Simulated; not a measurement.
# Cu2Bi4S8K2, a composed functional: a self-consistent calculation at fixed positions

Program: an electronic-structure code (development build), plane waves with its own PAW datasets. The cell is strained, with displaced atoms. It was generated, and needn't be a real material.

## Input

Lengths are in Å, energies in eV and positions fractional. Keys for the starting density, mixing and convergence are left out.

```yaml
crystal:
  lattice:
    - [3.84865, -0.070917, 0.077528]
    - [2.045564, -6.778225, -0.108713]
    - [-0.274495, -0.305429, -14.654406]
  atoms:
    - { symbol: Cu, position: [0.090164, 0.711212, 0.500278] }
    - { symbol: Cu, position: [0.897062, 0.289852, 0.023319] }
    - { symbol: Bi, position: [0.387084, 0.24592, 0.815919] }
    - { symbol: Bi, position: [0.591084, 0.762522, 0.31468] }
    - { symbol: S, position: [0.27637, 0.477859, 0.37334] }
    - { symbol: S, position: [0.735917, 0.510556, 0.865646] }
    - { symbol: S, position: [0.328069, 0.460479, 0.649164] }
    - { symbol: S, position: [0.745736, 0.556545, 0.12249] }
    - { symbol: Bi, position: [0.695401, 0.670969, 0.707601] }
    - { symbol: Bi, position: [0.365767, 0.301797, 0.206372] }
    - { symbol: S, position: [0.072197, 0.949101, 0.771263] }
    - { symbol: S, position: [0.998035, 0.030552, 0.265259] }
    - { symbol: K, position: [0.116096, 0.784765, 0.997726] }
    - { symbol: K, position: [0.866033, 0.234631, 0.494531] }
    - { symbol: S, position: [0.44733, 0.143204, 0.000644] }
    - { symbol: S, position: [0.524981, 0.872423, 0.496724] }
kpoints:
  mp_grid: { grid: [5, 3, 2], shift: [0.5, 0.0, 0.0] }
magnetization:
  spin_polarized: false
scf:
  occupations: { method: fermi_dirac }
  lower_state_search: "off"
hamiltonian:
  pseudopotentials: { kind: paw }
  xc: { exchange: { b88: 0.68, rpw86: 0.32 }, correlation: pbe }
basis:
  ecutwfc: 420
```

## Result

- Free energy: -73468.7120 eV per cell, -4591.7945 eV per atom (its zero depends on the PAW datasets)
- Energy extrapolated to zero smearing: -73468.7078 eV per cell
- Valence electrons: 164
- k-points at the start of the run: 16
- Spin: not polarised

Electrons near each atom are the smooth valence density's integral over a sphere (radii in Å: Cu 1.40, Bi 1.40, S 1.32, K 1.40). The spheres may overlap, only waves up to 11 Å⁻¹ are summed, and the values aren't ionic charges.

| Atom | Electrons |
|---|---|
| Cu 1 | 18.73 |
| Cu 2 | 18.85 |
| Bi 3 | 12.68 |
| Bi 4 | 12.68 |
| S 5 | 5.34 |
| S 6 | 5.38 |
| S 7 | 5.43 |
| S 8 | 5.30 |
| Bi 9 | 12.81 |
| Bi 10 | 12.65 |
| S 11 | 5.27 |
| S 12 | 5.38 |
| K 13 | 7.87 |
| K 14 | 7.88 |
| S 15 | 5.51 |
| S 16 | 5.45 |

Long-wave Fourier components of the smooth valence density, as its integral over the cell times exp(-iG·r), in electrons:

| h k l | d, Å | Re | Im |
|---|---|---|---|
| 0 0 1 | 14.635 | 0.79 | -2.20 |
| 0 0 2 | 7.318 | 8.98 | 3.94 |
| 0 1 0 | 6.735 | -18.3 | -0.51 |
| 0 1 1 | 6.222 | -2.52 | -42.7 |
| 0 1 -1 | 6.019 | 3.53 | -36.7 |
| 0 1 2 | 5.067 | -4.03 | 9.07 |
| 0 0 3 | 4.878 | -1.49 | -10.2 |
| 0 1 -2 | 4.851 | 4.51 | -7.69 |
| 0 1 3 | 4.036 | 0.10 | 10.6 |
| 0 1 -3 | 3.871 | -1.67 | 0.34 |
| 1 1 0 | 3.734 | -1.34 | -0.19 |
| 1 0 0 | 3.661 | 7.05 | 0.66 |
| 0 0 4 | 3.659 | 48.0 | -11.8 |
| 1 1 -1 | 3.642 | 0.93 | -16.1 |

This state isn't known to be the ground state.
